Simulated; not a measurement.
# OsCd2Na3O6, PBE: a self-consistent calculation at fixed positions

Program: an electronic-structure code (development build), plane waves with its own PAW datasets. The cell is a known structure type with other elements put in, then strained and with its atoms displaced. It was generated, and needn't be a real material.

## Input

Lengths are in Å, energies in eV and positions fractional. Keys for the starting density, mixing and convergence are left out.

```yaml
crystal:
  lattice:
    - [2.830449, 4.929935, -0.007194]
    - [2.868378, -4.951891, 0.02063]
    - [1.940683, 0.007683, -5.357828]
  atoms:
    - { symbol: Os, position: [0.993773, 0.991446, 0.009238] }
    - { symbol: Cd, position: [0.649008, 0.322665, 0.018205] }
    - { symbol: Cd, position: [0.352258, 0.682209, 0.990263] }
    - { symbol: Na, position: [0.508863, 0.498157, 0.488881] }
    - { symbol: Na, position: [0.826342, 0.176648, 0.505374] }
    - { symbol: Na, position: [0.179593, 0.833698, 0.501584] }
    - { symbol: O, position: [0.641399, 0.925004, 0.215156] }
    - { symbol: O, position: [0.080195, 0.368682, 0.782666] }
    - { symbol: O, position: [0.375371, 0.068101, 0.773923] }
    - { symbol: O, position: [0.929012, 0.620969, 0.222603] }
    - { symbol: O, position: [0.749969, 0.776012, 0.796183] }
    - { symbol: O, position: [0.226942, 0.234709, 0.191815] }
kpoints:
  mp_grid: { grid: [4, 4, 4], shift: [0.5, 0.0, 0.5] }
magnetization:
  spin_polarized: false
scf:
  occupations: { method: fermi_dirac }
  lower_state_search: "off"
hamiltonian:
  pseudopotentials: { kind: paw }
  xc: pbe
basis:
  ecutwfc: 420
```

## Result

- Free energy: -35756.7695 eV per cell, -2979.7308 eV per atom (its zero depends on the PAW datasets)
- Energy extrapolated to zero smearing: -35756.6525 eV per cell
- Valence electrons: 119
- k-points at the start of the run: 32
- Spin: not polarised

Electrons near each atom are the smooth valence density's integral over a sphere (radii in Å: Os 1.40, Cd 1.40, Na 1.40, O 0.95). The spheres may overlap, only waves up to 11 Å⁻¹ are summed, and the values aren't ionic charges.

| Atom | Electrons |
|---|---|
| Os 1 | 15.06 |
| Cd 2 | 18.77 |
| Cd 3 | 18.91 |
| Na 4 | 8.46 |
| Na 5 | 8.43 |
| Na 6 | 8.39 |
| O 7 | 5.68 |
| O 8 | 5.60 |
| O 9 | 5.62 |
| O 10 | 5.62 |
| O 11 | 5.65 |
| O 12 | 5.67 |

Long-wave Fourier components of the smooth valence density, as its integral over the cell times exp(-iG·r), in electrons:

| h k l | d, Å | Re | Im |
|---|---|---|---|
| 0 0 1 | 5.362 | 31.3 | -1.61 |
| 1 -1 0 | 4.941 | -0.13 | 0.59 |
| 0 1 0 | 4.731 | 1.14 | 0.46 |
| 1 0 0 | 4.695 | -5.28 | 1.02 |
| 0 1 1 | 4.221 | -1.31 | 2.07 |
| 1 0 1 | 4.211 | -1.32 | -0.84 |
| 1 -1 1 | 3.644 | -3.47 | 0.20 |
| 1 -1 -1 | 3.623 | 2.56 | 2.22 |
| 0 1 -1 | 3.119 | -1.36 | -0.39 |
| 1 0 -1 | 3.103 | -9.93 | 0.62 |
| 1 -2 0 | 2.818 | 13.7 | 0.47 |
| 1 1 1 | 2.808 | 12.9 | -0.45 |
| 2 -1 0 | 2.795 | 11.6 | 1.72 |
| 1 0 2 | 2.702 | -7.25 | -1.22 |

This state isn't known to be the ground state.
